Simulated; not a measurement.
# Tb4Sn2S10, PBE: a self-consistent calculation at fixed positions

Program: an electronic-structure code (development build), plane waves with its own PAW datasets. The cell is disordered. It was generated, and needn't be a real material.

## Input

Lengths are in Å, energies in eV and positions fractional. Keys for the starting density, mixing and convergence are left out.

```yaml
crystal:
  lattice:
    - [6.894717, 0.024803, -0.789947]
    - [-1.385968, 8.162819, -1.041354]
    - [0.505843, 0.144681, 6.631469]
  atoms:
    - { symbol: Tb, position: [0.553795, 0.707544, 0.437251] }
    - { symbol: Tb, position: [0.317003, 0.606138, 0.930735] }
    - { symbol: Tb, position: [0.793478, 0.485605, 0.848675] }
    - { symbol: Tb, position: [0.71118, 0.135233, 0.292217] }
    - { symbol: Sn, position: [0.351363, 0.017003, 0.629511] }
    - { symbol: Sn, position: [0.009155, 0.857954, 0.811281] }
    - { symbol: S, position: [0.439306, 0.25155, 0.947235] }
    - { symbol: S, position: [0.461256, 0.35534, 0.529497] }
    - { symbol: S, position: [0.897019, 0.825042, 0.189785] }
    - { symbol: S, position: [0.134483, 0.072008, 0.30687] }
    - { symbol: S, position: [0.243963, 0.350712, 0.224592] }
    - { symbol: S, position: [0.834752, 0.116469, 0.734652] }
    - { symbol: S, position: [0.15812, 0.273223, 0.698057] }
    - { symbol: S, position: [0.120328, 0.521897, 0.504081] }
    - { symbol: S, position: [0.632506, 0.888227, 0.866983] }
    - { symbol: S, position: [0.342565, 0.974059, 0.037057] }
kpoints:
  mp_grid: { grid: [3, 3, 3], shift: [0.0, 0.5, 0.5] }
magnetization:
  spin_polarized: false
scf:
  occupations: { method: fermi_dirac }
  lower_state_search: "off"
hamiltonian:
  pseudopotentials: { kind: paw }
  xc: pbe
basis:
  ecutwfc: 420
```

## Result

- Free energy: -60828.0547 eV per cell, -3801.7534 eV per atom (its zero depends on the PAW datasets)
- Energy extrapolated to zero smearing: -60826.2952 eV per cell
- Valence electrons: 164
- k-points at the start of the run: 14
- Spin: not polarised

Electrons near each atom are the smooth valence density's integral over a sphere (radii in Å: Tb 1.40, Sn 1.40, S 1.32). The spheres may overlap, only waves up to 11 Å⁻¹ are summed, and the values aren't ionic charges.

| Atom | Electrons |
|---|---|
| Tb 1 | 16.78 |
| Tb 2 | 16.83 |
| Tb 3 | 16.78 |
| Tb 4 | 16.74 |
| Sn 5 | 12.25 |
| Sn 6 | 12.23 |
| S 7 | 5.30 |
| S 8 | 5.30 |
| S 9 | 5.22 |
| S 10 | 5.23 |
| S 11 | 5.20 |
| S 12 | 5.25 |
| S 13 | 5.26 |
| S 14 | 5.16 |
| S 15 | 5.33 |
| S 16 | 5.34 |

Long-wave Fourier components of the smooth valence density, as the integral over the cell of the density times exp(-iG·r), in electrons:

| h k l | d, Å | Re | Im |
|---|---|---|---|
| 0 1 0 | 8.191 | 4.64 | 6.23 |
| 1 0 0 | 6.853 | -16.5 | -0.76 |
| 0 0 1 | 6.597 | 3.02 | 19.0 |
| 1 -1 0 | 5.703 | -0.52 | 5.07 |
| 0 1 -1 | 5.477 | -1.33 | 17.1 |
| 1 1 0 | 4.901 | 6.56 | -0.06 |
| 1 0 -1 | 4.891 | 2.19 | -13.2 |
| 0 1 1 | 4.855 | -20.9 | -5.02 |
| 1 0 1 | 4.626 | 20.8 | 6.25 |
| 1 -1 1 | 4.400 | 15.5 | -10.6 |
| 1 -1 -1 | 4.234 | -26.8 | -8.09 |
| 1 1 -1 | 4.167 | -1.43 | 15.4 |
| 0 2 0 | 4.096 | 9.83 | -15.7 |
| 1 -2 0 | 3.779 | 6.55 | -23.4 |

This state isn't known to be the ground state. Spin polarisation was switched off, and a magnetic state may lie much lower.
